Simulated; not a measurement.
# Sr4Pd4Al2, r2SCAN: a self-consistent calculation at fixed positions

Program: an electronic-structure code (development build), plane waves with its own PAW datasets. The cell is strained, with displaced atoms. It was generated, and needn't be a real material.

## Input

Lengths are in Å, energies in eV and positions fractional. Keys for the starting density, mixing and convergence are left out.

```yaml
crystal:
  lattice:
    - [-5.193181, -0.051167, 2.899031]
    - [5.314387, 0.021082, 3.107893]
    - [0.114653, 7.991332, 2.964679]
  atoms:
    - { symbol: Sr, position: [0.316619, 0.592425, 0.092962] }
    - { symbol: Sr, position: [0.720335, 0.38386, 0.933873] }
    - { symbol: Sr, position: [0.388931, 0.48382, 0.593225] }
    - { symbol: Sr, position: [0.211892, 0.003306, 0.424449] }
    - { symbol: Pd, position: [0.723917, 0.047786, 0.234479] }
    - { symbol: Pd, position: [0.316546, 0.014025, 0.77647] }
    - { symbol: Pd, position: [0.718499, 0.957892, 0.758277] }
    - { symbol: Pd, position: [0.786301, 0.606178, 0.260072] }
    - { symbol: Al, position: [0.010145, 0.012285, 0.008795] }
    - { symbol: Al, position: [0.676456, 0.234786, 0.499054] }
kpoints:
  mp_grid: { grid: [4, 4, 3], shift: [0.0, 0.0, 0.5] }
magnetization:
  spin_polarized: false
scf:
  occupations: { method: fermi_dirac }
  lower_state_search: "off"
hamiltonian:
  pseudopotentials: { kind: paw }
  xc: r2scan
basis:
  ecutwfc: 500
```

## Result

- Free energy: -43248.7312 eV per cell, -4324.8731 eV per atom (its zero depends on the PAW datasets)
- Energy extrapolated to zero smearing: -43248.6469 eV per cell
- Valence electrons: 118
- k-points at the start of the run: 26
- Spin: not polarised

Electrons near each atom are the smooth valence density's integral over a sphere (radii in Å: Sr 1.40, Pd 1.40, Al 1.40). The spheres may overlap, only waves up to 11 Å⁻¹ are summed, and the values aren't ionic charges.

| Atom | Electrons |
|---|---|
| Sr 1 | 8.06 |
| Sr 2 | 8.06 |
| Sr 3 | 8.11 |
| Sr 4 | 8.12 |
| Pd 5 | 17.32 |
| Pd 6 | 17.46 |
| Pd 7 | 17.29 |
| Pd 8 | 17.36 |
| Al 9 | 2.18 |
| Al 10 | 2.25 |

Long-wave Fourier components of the smooth valence density, as its integral over the cell times exp(-iG·r), in electrons:

| h k l | d, Å | Re | Im |
|---|---|---|---|
| 0 0 1 | 8.005 | 4.50 | -0.75 |
| 1 -1 0 | 5.250 | -1.23 | -2.04 |
| 0 1 0 | 5.038 | 23.4 | 4.04 |
| 0 1 1 | 5.032 | 3.49 | 21.4 |
| 1 0 0 | 4.902 | -15.3 | 21.5 |
| 1 0 1 | 4.858 | 21.9 | -4.64 |
| 1 -1 -1 | 4.419 | -8.81 | 5.94 |
| 1 -1 1 | 4.362 | -9.24 | 2.10 |
| 0 0 2 | 4.003 | -40.1 | 3.19 |
| 0 1 -1 | 3.766 | -8.17 | -19.6 |
| 0 1 2 | 3.758 | -27.0 | 3.46 |
| 1 0 -1 | 3.725 | -20.1 | 18.1 |
| 1 0 2 | 3.668 | 0.63 | -24.4 |
| 1 -1 -2 | 3.205 | -16.8 | -0.45 |

This state isn't known to be the ground state.
